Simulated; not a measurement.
# O6SrAl2B2, PBE: a self-consistent calculation at fixed positions

Program: an electronic-structure code (development build), plane waves with its own PAW datasets. The cell is a crystal's, with a point defect. It was generated, and needn't be a real material.

## Input

Lengths are in Å, energies in eV and positions fractional. Keys for the starting density, mixing and convergence are left out.

```yaml
crystal:
  lattice:
    - [2.40252, 4.287523, -0.034944]
    - [-2.47506, 4.329404, -0.026103]
    - [0.009796, -2.92965, 8.063905]
  atoms:
    - { symbol: O, position: [0.511543, 0.483251, 0.494042] }
    - { symbol: O, position: [0.31009, 0.986682, 0.804351] }
    - { symbol: O, position: [0.96107, 0.466929, 0.792366] }
    - { symbol: O, position: [0.52387, 0.036861, 0.221031] }
    - { symbol: O, position: [0.048314, 0.692472, 0.195488] }
    - { symbol: O, position: [0.646167, 0.522221, 0.200229] }
    - { symbol: Sr, position: [0.007278, 0.999257, 0.989916] }
    - { symbol: Al, position: [0.597883, 0.55792, 0.727428] }
    - { symbol: Al, position: [0.399092, 0.396088, 0.28416] }
    - { symbol: B, position: [0.733312, 0.747926, 0.214026] }
    - { symbol: B, position: [0.261094, 0.266444, 0.796198] }
kpoints:
  mp_grid: { grid: [4, 4, 3], shift: [0.0, 0.0, 0.5] }
magnetization:
  spin_polarized: true
scf:
  occupations: { method: fermi_dirac }
hamiltonian:
  pseudopotentials: { kind: paw }
  xc: pbe
total_charge: -1
basis:
  ecutwfc: 420
```

## Result

- Free energy: -8337.6408 eV per cell, -757.9673 eV per atom (its zero depends on the PAW datasets)
- Energy extrapolated to zero smearing: -8337.5780 eV per cell
- Valence electrons: 59
- k-points at the start of the run: 26
- Spin: collinear, with every site's spin moment under 0.01 μB

Electrons near each atom are the smooth valence density's integral over a sphere (radii in Å: O 0.95, Sr 1.40, Al 1.40, B 1.15). The spheres may overlap, only waves up to 11 Å⁻¹ are summed, and the values aren't ionic charges.

| Atom | Electrons |
|---|---|
| O 1 | 5.78 |
| O 2 | 5.98 |
| O 3 | 6.14 |
| O 4 | 6.18 |
| O 5 | 5.90 |
| O 6 | 5.90 |
| Sr 7 | 8.08 |
| Al 8 | 3.95 |
| Al 9 | 5.17 |
| B 10 | 5.60 |
| B 11 | 5.08 |

Long-wave Fourier components of the smooth valence density, as its integral over the cell times exp(-iG·r), in electrons:

| h k l | d, Å | Re | Im |
|---|---|---|---|
| 0 0 1 | 8.043 | 11.5 | -5.19 |
| 1 1 -1 | 4.251 | -12.8 | 0.78 |
| 0 1 0 | 4.207 | -3.24 | 2.77 |
| 1 0 0 | 4.144 | -1.65 | -0.21 |
| 1 1 0 | 4.039 | 0.39 | -4.30 |
| 0 1 -1 | 4.035 | 3.44 | 0.23 |
| 0 0 2 | 4.021 | -15.1 | -0.61 |
| 1 0 -1 | 3.991 | 3.21 | -7.98 |
| 1 1 -2 | 3.530 | 15.3 | 4.95 |
| 0 1 1 | 3.482 | 16.4 | 3.61 |
| 1 0 1 | 3.438 | 19.0 | 5.43 |
| 0 1 -2 | 3.206 | -2.25 | -5.54 |
| 1 1 1 | 3.191 | 6.69 | -4.47 |
| 1 0 -2 | 3.190 | -3.32 | -1.88 |

This state isn't known to be the ground state.
